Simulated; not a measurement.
# In10Ti4, a composed functional: a self-consistent calculation at fixed positions

Program: an electronic-structure code (development build), plane waves with its own PAW datasets. The cell is strained, with displaced atoms. It was generated, and needn't be a real material.

## Input

Lengths are in Å, energies in eV and positions fractional. Keys for the starting density, mixing and convergence are left out.

```yaml
crystal:
  lattice:
    - [9.865107, 0.011967, -0.003305]
    - [0.011967, 9.937507, 0.007394]
    - [-0.00099, 0.002216, 2.957517]
  atoms:
    - { symbol: In, position: [0.987233, 0.46756, 0.000813] }
    - { symbol: In, position: [0.504846, 0.991188, 0.110111] }
    - { symbol: Ti, position: [0.16907, 0.67814, 0.535019] }
    - { symbol: Ti, position: [0.315563, 0.166609, 0.355106] }
    - { symbol: Ti, position: [0.83615, 0.325864, 0.443244] }
    - { symbol: Ti, position: [0.702421, 0.795095, 0.547564] }
    - { symbol: In, position: [0.050821, 0.204392, 0.882529] }
    - { symbol: In, position: [0.794937, 0.043281, 0.915108] }
    - { symbol: In, position: [0.951389, 0.788825, 0.933931] }
    - { symbol: In, position: [0.196665, 0.941199, 0.952966] }
    - { symbol: In, position: [0.548468, 0.302419, 0.057515] }
    - { symbol: In, position: [0.295408, 0.445641, 0.854298] }
    - { symbol: In, position: [0.458942, 0.703627, 0.012051] }
    - { symbol: In, position: [0.696706, 0.593444, 0.086038] }
kpoints:
  mp_grid: { grid: [2, 2, 6], shift: [0.5, 0.5, 0.5] }
magnetization:
  spin_polarized: false
scf:
  occupations: { method: fermi_dirac }
  lower_state_search: "off"
hamiltonian:
  pseudopotentials: { kind: paw }
  xc: { exchange: r2scan, correlation: pbesol }
basis:
  ecutwfc: 500
```

## Result

- Free energy: -66238.1531 eV per cell, -4731.2967 eV per atom (its zero depends on the PAW datasets)
- Energy extrapolated to zero smearing: -66238.0294 eV per cell
- Valence electrons: 178
- k-points at the start of the run: 12
- Spin: not polarised

Electrons near each atom are the smooth valence density's integral over a sphere (radii in Å: In 1.40, Ti 1.40). The spheres may overlap, only waves up to 11 Å⁻¹ are summed, and the values aren't ionic charges.

| Atom | Electrons |
|---|---|
| In 1 | 11.82 |
| In 2 | 11.63 |
| Ti 3 | 10.78 |
| Ti 4 | 10.83 |
| Ti 5 | 10.97 |
| Ti 6 | 11.13 |
| In 7 | 11.69 |
| In 8 | 11.56 |
| In 9 | 11.72 |
| In 10 | 11.62 |
| In 11 | 11.54 |
| In 12 | 11.57 |
| In 13 | 11.64 |
| In 14 | 11.84 |

Long-wave Fourier components of the smooth valence density, as its integral over the cell times exp(-iG·r), in electrons:

| h k l | d, Å | Re | Im |
|---|---|---|---|
| 0 1 0 | 9.938 | -0.66 | 3.49 |
| 1 0 0 | 9.865 | 3.22 | 2.02 |
| 1 1 0 | 7.010 | -10.5 | -4.45 |
| 1 -1 0 | 6.993 | -0.12 | 1.74 |
| 0 2 0 | 4.969 | -11.2 | 0.81 |
| 2 0 0 | 4.933 | -3.28 | 0.25 |
| 1 2 0 | 4.442 | -7.62 | 1.11 |
| 1 -2 0 | 4.433 | 4.35 | -10.4 |
| 2 1 0 | 4.423 | 10.7 | -6.11 |
| 2 -1 0 | 4.414 | -16.2 | 4.26 |
| 2 2 0 | 3.505 | -19.4 | 10.0 |
| 2 -2 0 | 3.496 | -7.69 | -2.72 |
| 0 3 0 | 3.312 | 11.1 | -8.35 |
| 3 0 0 | 3.288 | -3.41 | 1.67 |

This state isn't known to be the ground state.
